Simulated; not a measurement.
# VCuO2, HSE06: a self-consistent calculation at fixed positions

Program: an electronic-structure code (development build), plane waves with its own PAW datasets. The cell is a known structure type with other elements put in, at an estimated volume. It was generated, and needn't be a real material.

## Input

Lengths are in Å, energies in eV and positions fractional. Keys for the starting density, mixing and convergence are left out.

```yaml
crystal:
  lattice:
    - [0.772867, -2.942845, 0.0]
    - [0.0, 1.572907, -2.604546]
    - [5.216327, 2.942845, 0.0]
  atoms:
    - { symbol: V, position: [0.0, 0.0, 0.0], spin: 2.0 }
    - { symbol: Cu, position: [0.5, 0.5, 0.5], spin: 1.0 }
    - { symbol: O, position: [0.1111, 0.8889, 0.3333], spin: 0.0 }
    - { symbol: O, position: [0.8889, 0.1111, 0.6667], spin: 0.0 }
kpoints:
  mp_grid: { grid: [7, 7, 3], shift: [0, 0, 0] }
magnetization:
  spin_polarized: true
scf:
  occupations: { method: fermi_dirac, width: 0.0162 }
hamiltonian:
  pseudopotentials: { kind: paw }
  xc: hse06
basis:
  ecutwfc: 420
```

## Result

- Free energy: -10667.8067 eV per cell, -2666.9517 eV per atom (its zero depends on the PAW datasets)
- Energy extrapolated to zero smearing: -10667.8065 eV per cell
- Valence electrons: 44
- k-points at the start of the run: 44
- Spin: collinear
- Total spin moment of the cell: about 2.8 μB

Electrons near each atom are the smooth valence density's integral over a sphere (radii in Å: V 1.40, Cu 1.40, O 0.95). The spheres may overlap, only waves up to 11 Å⁻¹ are summed, and the values aren't ionic charges. The spin moments are the program's own, from other spheres that don't overlap.

| Atom | Electrons | Spin moment, μB |
|---|---|---|
| V 1 | 12.28 | 1.33 |
| Cu 2 | 19.16 | 0.76 |
| O 3 | 5.77 | 0.04 |
| O 4 | 5.77 | 0.04 |

Long-wave Fourier components of the smooth valence density, as its integral over the cell times exp(-iG·r), in electrons:

| h k l | d, Å | Re | Im |
|---|---|---|---|
| 0 0 1 | 5.726 | -11.8 | 0.00 |
| 0 0 2 | 2.863 | 17.7 | 0.00 |
| 1 0 0 | 2.604 | 0.10 | 0.00 |
| 0 1 0 | 2.604 | 0.10 | 0.00 |
| 1 -1 -1 | 2.604 | 0.06 | 0.00 |
| 1 0 -1 | 2.519 | 21.8 | 0.00 |
| 1 -1 0 | 2.519 | 21.8 | 0.00 |
| 0 1 1 | 2.519 | 21.8 | 0.00 |
| 1 0 1 | 2.246 | 12.3 | 0.00 |
| 0 1 -1 | 2.246 | 12.3 | 0.00 |
| 1 -1 -2 | 2.246 | 12.2 | 0.00 |
| 0 1 2 | 2.091 | -11.7 | 0.00 |
| 1 0 -2 | 2.091 | -11.7 | 0.00 |
| 1 -1 1 | 2.091 | -11.9 | 0.00 |

This state isn't known to be the ground state. A hybrid can settle in a wrong state on a partly filled d or f shell, so these values are doubtful.
